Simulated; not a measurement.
# B4H9, PBE: a self-consistent calculation at fixed positions

Program: an electronic-structure code (development build), plane waves with its own PAW datasets. The cell is a crystal's, with a point defect. It was generated, and needn't be a real material.

## Input

Lengths are in Å, energies in eV and positions fractional. Keys for the starting density, mixing and convergence are left out.

```yaml
crystal:
  lattice:
    - [0.015831, 0.027339, 5.379994]
    - [3.609358, -3.611124, 2.682339]
    - [3.562518, 3.580115, -2.661271]
  atoms:
    - { symbol: B, position: [0.180342, 0.007135, 0.983964] }
    - { symbol: H, position: [0.089961, 0.344935, 0.322359] }
    - { symbol: H, position: [0.429364, 0.659025, 0.335392] }
    - { symbol: H, position: [0.066573, 0.687159, 0.672227] }
    - { symbol: H, position: [0.769973, 0.327117, 0.671266] }
    - { symbol: H, position: [0.410494, 0.01917, 0.984551] }
    - { symbol: B, position: [0.017612, 0.140543, 0.162223] }
    - { symbol: B, position: [0.153709, 0.819255, 0.171995] }
    - { symbol: B, position: [0.804592, 0.144485, 0.799586] }
    - { symbol: H, position: [0.998982, 0.984022, 0.290217] }
    - { symbol: H, position: [0.986644, 0.718018, 0.994053] }
    - { symbol: H, position: [0.69132, 0.020739, 0.730666] }
    - { symbol: H, position: [0.673406, 0.27761, 0.981132] }
kpoints:
  mp_grid: { grid: [4, 4, 4], shift: [0.5, 0.5, 0.5] }
magnetization:
  spin_polarized: false
scf:
  occupations: { method: methfessel_paxton, width: 0.073 }
  lower_state_search: "off"
hamiltonian:
  pseudopotentials: { kind: paw }
  xc: pbe
basis:
  ecutwfc: 420
```

## Result

- Free energy: -759.8160 eV per cell, -58.4474 eV per atom (its zero depends on the PAW datasets)
- Energy extrapolated to zero smearing: -759.8162 eV per cell
- Valence electrons: 21
- k-points at the start of the run: 32
- Spin: not polarised

Electrons near each atom are the smooth valence density's integral over a sphere (radii in Å: B 1.15, H 0.66). The spheres may overlap, only waves up to 11 Å⁻¹ are summed, and the values aren't ionic charges.

| Atom | Electrons |
|---|---|
| B 1 | 3.41 |
| H 2 | 0.61 |
| H 3 | 0.68 |
| H 4 | 0.42 |
| H 5 | 0.68 |
| H 6 | 0.72 |
| B 7 | 3.57 |
| B 8 | 3.53 |
| B 9 | 3.62 |
| H 10 | 0.80 |
| H 11 | 0.74 |
| H 12 | 0.90 |
| H 13 | 0.67 |

Long-wave Fourier components of the smooth valence density, as its integral over the cell times exp(-iG·r), in electrons:

| h k l | d, Å | Re | Im |
|---|---|---|---|
| 0 1 0 | 5.110 | 6.66 | -1.67 |
| 0 0 1 | 5.066 | 5.81 | -1.21 |
| 1 0 0 | 4.335 | 5.62 | -1.03 |
| 1 1 0 | 4.316 | 6.85 | -1.50 |
| 1 1 -1 | 4.293 | 5.29 | -0.65 |
| 1 0 -1 | 4.291 | 7.41 | 0.59 |
| 0 1 -1 | 3.609 | 1.87 | -0.51 |
| 0 1 1 | 3.586 | 5.76 | -0.50 |
| 1 -1 0 | 2.780 | -1.48 | -0.38 |
| 1 0 1 | 2.773 | -2.37 | -2.51 |
| 1 2 0 | 2.765 | -0.23 | -1.33 |
| 1 2 -1 | 2.765 | -1.98 | -2.34 |
| 1 -1 -1 | 2.764 | -0.03 | 0.11 |
| 1 1 1 | 2.762 | -1.17 | -1.35 |

This state isn't known to be the ground state.
